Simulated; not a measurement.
# Rb2Pd2, PBEsol: a self-consistent calculation at fixed positions

Program: an electronic-structure code (development build), plane waves with its own PAW datasets. The cell is a known structure type with other elements put in, at an estimated volume. It was generated, and needn't be a real material.

## Input

Lengths are in Å, energies in eV and positions fractional. Keys for the starting density, mixing and convergence are left out.

```yaml
crystal:
  lattice:
    - [1.98291626, 3.434509, 0.0]
    - [-1.98291626, 3.434509, 0.0]
    - [0.0, 0.0, 6.36949895]
  atoms:
    - { symbol: Rb, position: [0.3333, 0.3334, 0.25] }
    - { symbol: Rb, position: [0.6666, 0.6667, 0.75] }
    - { symbol: Pd, position: [0.0, 0.0, 0.0] }
    - { symbol: Pd, position: [0.0, 0.0, 0.5] }
kpoints:
  mp_grid: { grid: [5, 5, 3], shift: [0.0, 0.0, 0.5] }
magnetization:
  spin_polarized: false
scf:
  occupations: { method: fermi_dirac }
  lower_state_search: "off"
hamiltonian:
  pseudopotentials: { kind: paw }
  xc: pbesol
basis:
  ecutwfc: 420
```

## Result

- Free energy: -20243.0881 eV per cell, -5060.7720 eV per atom (its zero depends on the PAW datasets)
- Energy extrapolated to zero smearing: -20243.0676 eV per cell
- Valence electrons: 54
- k-points at the start of the run: 18
- Spin: not polarised

Electrons near each atom are the smooth valence density's integral over a sphere (radii in Å: Rb 1.40, Pd 1.40). The spheres may overlap, only waves up to 11 Å⁻¹ are summed, and the values aren't ionic charges.

| Atom | Electrons |
|---|---|
| Rb 1 | 7.72 |
| Rb 2 | 7.72 |
| Pd 3 | 17.33 |
| Pd 4 | 17.33 |

Long-wave Fourier components of the smooth valence density, as its integral over the cell times exp(-iG·r), in electrons:

| h k l | d, Å | Re | Im |
|---|---|---|---|
| 0 1 0 | 3.434 | 21.0 | 0.00 |
| 1 0 0 | 3.434 | 21.0 | 0.00 |
| 1 1 0 | 3.434 | 21.0 | 0.00 |
| 0 0 2 | 3.185 | 15.7 | 0.00 |
| 0 1 1 | 3.023 | -7.22 | 0.00 |
| 0 1 -1 | 3.023 | 7.22 | 0.00 |
| 1 0 1 | 3.023 | -7.22 | 0.00 |
| 1 0 -1 | 3.023 | 7.22 | 0.00 |
| 1 1 1 | 3.023 | 7.22 | 0.00 |
| 1 1 -1 | 3.023 | -7.22 | 0.00 |
| 0 1 2 | 2.335 | 21.1 | 0.00 |
| 0 1 -2 | 2.335 | 21.1 | 0.00 |
| 1 0 2 | 2.335 | 21.1 | 0.00 |
| 1 0 -2 | 2.335 | 21.1 | 0.00 |

This state isn't known to be the ground state.
